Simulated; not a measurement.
# PtSc, r2SCAN +U: a self-consistent calculation at fixed positions

Program: an electronic-structure code (development build), plane waves with its own PAW datasets. The cell is a known structure type with other elements put in, at an estimated volume. It was generated, and needn't be a real material.

## Input

Lengths are in Å, energies in eV and positions fractional. Keys for the starting density, mixing and convergence are left out.

```yaml
crystal:
  lattice:
    - [0.0, 2.63097, 2.63097]
    - [2.63097, 0.0, 2.63097]
    - [2.63097, 2.63097, 0.0]
  atoms:
    - { symbol: Pt, position: [0.5, 0.5, 0.5] }
    - { symbol: Sc, position: [0.0, 0.0, 0.0] }
kpoints:
  mp_grid: { grid: [6, 6, 6], shift: [0.0, 0.0, 0.0] }
magnetization:
  spin_polarized: false
scf:
  occupations: { method: fermi_dirac }
  lower_state_search: "off"
hamiltonian:
  pseudopotentials: { kind: paw }
  xc: r2scan
  hubbard:
    projectors: all-electron-ortho-atomic
    sites: [{ species: Sc, l: d, u_eff: 6.4 }]
basis:
  ecutwfc: 500
```

## Result

- Free energy: -14674.9957 eV per cell, -7337.4978 eV per atom (its zero depends on the PAW datasets)
- Energy extrapolated to zero smearing: -14674.9743 eV per cell
- Valence electrons: 29
- k-points at the start of the run: 16
- Spin: not polarised

Electrons near each atom are the smooth valence density's integral over a sphere (radii in Å: Pt 1.40, Sc 1.40). The spheres may overlap, only waves up to 11 Å⁻¹ are summed, and the values aren't ionic charges.

| Atom | Electrons |
|---|---|
| Pt 1 | 17.37 |
| Sc 2 | 9.65 |

Eigenvalues of the Hubbard occupation matrices (for one spin):

- Sc 2 3d: 0.10 0.10 0.10 0.22 0.22

Long-wave Fourier components of the smooth valence density, as the integral over the cell of the density times exp(-iG·r), in electrons:

| h k l | d, Å | Re | Im |
|---|---|---|---|
| 0 0 1 | 3.038 | -4.84 | 0.00 |
| 0 1 0 | 3.038 | -4.84 | 0.00 |
| 1 0 0 | 3.038 | -4.84 | 0.00 |
| 1 1 1 | 3.038 | -4.84 | 0.00 |
| 0 1 1 | 2.631 | 15.0 | 0.00 |
| 1 0 1 | 2.631 | 15.0 | 0.00 |
| 1 1 0 | 2.631 | 15.0 | 0.00 |
| 0 1 -1 | 1.860 | 9.19 | 0.00 |
| 1 0 -1 | 1.860 | 9.19 | 0.00 |
| 1 1 2 | 1.860 | 9.19 | 0.00 |
| 1 2 1 | 1.860 | 9.19 | 0.00 |
| 1 -1 0 | 1.860 | 9.19 | 0.00 |
| 2 1 1 | 1.860 | 9.19 | 0.00 |
| 0 1 2 | 1.587 | -1.12 | 0.00 |

This state isn't known to be the ground state.
